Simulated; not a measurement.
# Pt4Ge4, RPBE with spin-orbit coupling: a self-consistent calculation at fixed positions

Program: an electronic-structure code (development build), plane waves with its own PAW datasets. The cell is a known structure type with other elements put in, then strained and with its atoms displaced. It was generated, and needn't be a real material.

## Input

Lengths are in Å, energies in eV and positions fractional. Keys for the starting density, mixing and convergence are left out.

```yaml
crystal:
  lattice:
    - [6.070483, -0.235177, -0.018694]
    - [-0.221817, 5.683933, -0.000442]
    - [-0.011355, -0.000285, 3.69712]
  atoms:
    - { symbol: Pt, position: [0.189845, 0.010174, 0.22386] }
    - { symbol: Pt, position: [0.824237, 0.005856, 0.737556] }
    - { symbol: Pt, position: [0.682682, 0.483509, 0.750083] }
    - { symbol: Pt, position: [0.337926, 0.519101, 0.268473] }
    - { symbol: Ge, position: [0.577527, 0.204499, 0.214922] }
    - { symbol: Ge, position: [0.4258, 0.800522, 0.732714] }
    - { symbol: Ge, position: [0.116166, 0.313079, 0.752176] }
    - { symbol: Ge, position: [0.901365, 0.703234, 0.249834] }
kpoints:
  mp_grid: { grid: [3, 3, 5], shift: [0.5, 0.0, 0.5] }
magnetization:
  noncollinear: true
  spin_orbit: true
scf:
  occupations: { method: methfessel_paxton, width: 0.0904 }
hamiltonian:
  pseudopotentials: { kind: paw_fr }
  xc: rpbe
basis:
  ecutwfc: 420
```

## Result

- Free energy: -67490.6111 eV per cell, -8436.3264 eV per atom (its zero depends on the PAW datasets)
- Energy extrapolated to zero smearing: -67490.6110 eV per cell
- Valence electrons: 128
- k-points at the start of the run: 23
- Spin: spinor wavefunctions, with every site's spin moment under 0.01 μB

Electrons near each atom are the smooth valence density's integral over a sphere (radii in Å: Pt 1.40, Ge 1.40). The spheres may overlap, only waves up to 11 Å⁻¹ are summed, and the values aren't ionic charges.

| Atom | Electrons |
|---|---|
| Pt 1 | 17.24 |
| Pt 2 | 17.22 |
| Pt 3 | 17.30 |
| Pt 4 | 17.33 |
| Ge 5 | 13.37 |
| Ge 6 | 13.31 |
| Ge 7 | 13.28 |
| Ge 8 | 13.23 |

Long-wave Fourier components of the smooth valence density, as its integral over the cell times exp(-iG·r), in electrons:

| h k l | d, Å | Re | Im |
|---|---|---|---|
| 1 0 0 | 6.057 | -4.55 | -0.45 |
| 0 1 0 | 5.671 | -0.83 | -1.00 |
| 1 -1 0 | 4.310 | 13.3 | -0.62 |
| 1 1 0 | 3.988 | 10.7 | -0.21 |
| 0 0 1 | 3.697 | 0.96 | 0.41 |
| 1 0 -1 | 3.164 | 19.3 | -1.25 |
| 1 0 1 | 3.147 | -18.9 | 1.31 |
| 0 1 -1 | 3.098 | 0.32 | -2.86 |
| 0 1 1 | 3.096 | 4.60 | -3.98 |
| 2 0 0 | 3.028 | -11.2 | 2.17 |
| 0 2 0 | 2.836 | 10.8 | -0.43 |
| 1 -1 -1 | 2.812 | 29.2 | -4.17 |
| 1 -1 1 | 2.801 | -30.7 | -6.60 |
| 2 -1 0 | 2.762 | 32.7 | -2.08 |

This state isn't known to be the ground state.
